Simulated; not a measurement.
# Na4Mg2Pb2, PBEsol: a self-consistent calculation at fixed positions

Program: an electronic-structure code (development build), plane waves with its own PAW datasets. The cell is strained, with displaced atoms. It was generated, and needn't be a real material.

## Input

Lengths are in Å, energies in eV and positions fractional. Keys for the starting density, mixing and convergence are left out.

```yaml
crystal:
  lattice:
    - [5.176157, 0.001717, 0.036623]
    - [-2.586591, 4.382289, -0.062619]
    - [0.072895, -0.101832, 10.134154]
  atoms:
    - { symbol: Na, position: [0.329847, 0.64351, 0.56373] }
    - { symbol: Na, position: [0.641386, 0.360066, 0.092566] }
    - { symbol: Na, position: [0.295298, 0.680138, 0.95445] }
    - { symbol: Na, position: [0.698254, 0.27482, 0.416874] }
    - { symbol: Mg, position: [0.917932, 0.97302, 0.265458] }
    - { symbol: Mg, position: [0.995045, 0.949604, 0.746322] }
    - { symbol: Pb, position: [0.296318, 0.674061, 0.276056] }
    - { symbol: Pb, position: [0.60049, 0.199988, 0.711647] }
kpoints:
  mp_grid: { grid: [4, 4, 2], shift: [0.5, 0.0, 0.0] }
magnetization:
  spin_polarized: false
scf:
  occupations: { method: gaussian, width: 0.1391 }
  lower_state_search: "off"
hamiltonian:
  pseudopotentials: { kind: paw }
  xc: pbesol
basis:
  ecutwfc: 420
```

## Result

- Free energy: -33237.6429 eV per cell, -4154.7054 eV per atom (its zero depends on the PAW datasets)
- Energy extrapolated to zero smearing: -33237.6364 eV per cell
- Valence electrons: 84
- k-points at the start of the run: 16
- Spin: not polarised

Electrons near each atom are the smooth valence density's integral over a sphere (radii in Å: Na 1.40, Mg 1.40, Pb 1.40). The spheres may overlap, only waves up to 11 Å⁻¹ are summed, and the values aren't ionic charges.

| Atom | Electrons |
|---|---|
| Na 1 | 8.34 |
| Na 2 | 8.24 |
| Na 3 | 8.23 |
| Na 4 | 8.38 |
| Mg 5 | 8.86 |
| Mg 6 | 8.83 |
| Pb 7 | 12.20 |
| Pb 8 | 12.15 |

Long-wave Fourier components of the smooth valence density, as its integral over the cell times exp(-iG·r), in electrons:

| h k l | d, Å | Re | Im |
|---|---|---|---|
| 0 0 1 | 10.132 | -6.41 | -3.39 |
| 0 0 2 | 5.066 | -18.2 | -2.12 |
| 1 0 0 | 4.458 | -9.01 | -0.42 |
| 1 -1 0 | 4.455 | -17.2 | 2.69 |
| 0 1 0 | 4.383 | 0.40 | 2.77 |
| 1 -1 1 | 4.112 | 11.6 | -3.81 |
| 1 0 1 | 4.084 | 0.84 | -4.42 |
| 1 0 -1 | 4.078 | 0.98 | -0.26 |
| 0 1 -1 | 4.052 | -8.21 | -4.35 |
| 1 -1 -1 | 4.045 | -3.56 | -5.39 |
| 0 1 1 | 3.993 | 2.78 | 10.7 |
| 1 -1 2 | 3.383 | -18.1 | -0.32 |
| 0 0 3 | 3.377 | 12.9 | -1.21 |
| 1 0 2 | 3.350 | -9.60 | 1.68 |

This state isn't known to be the ground state.
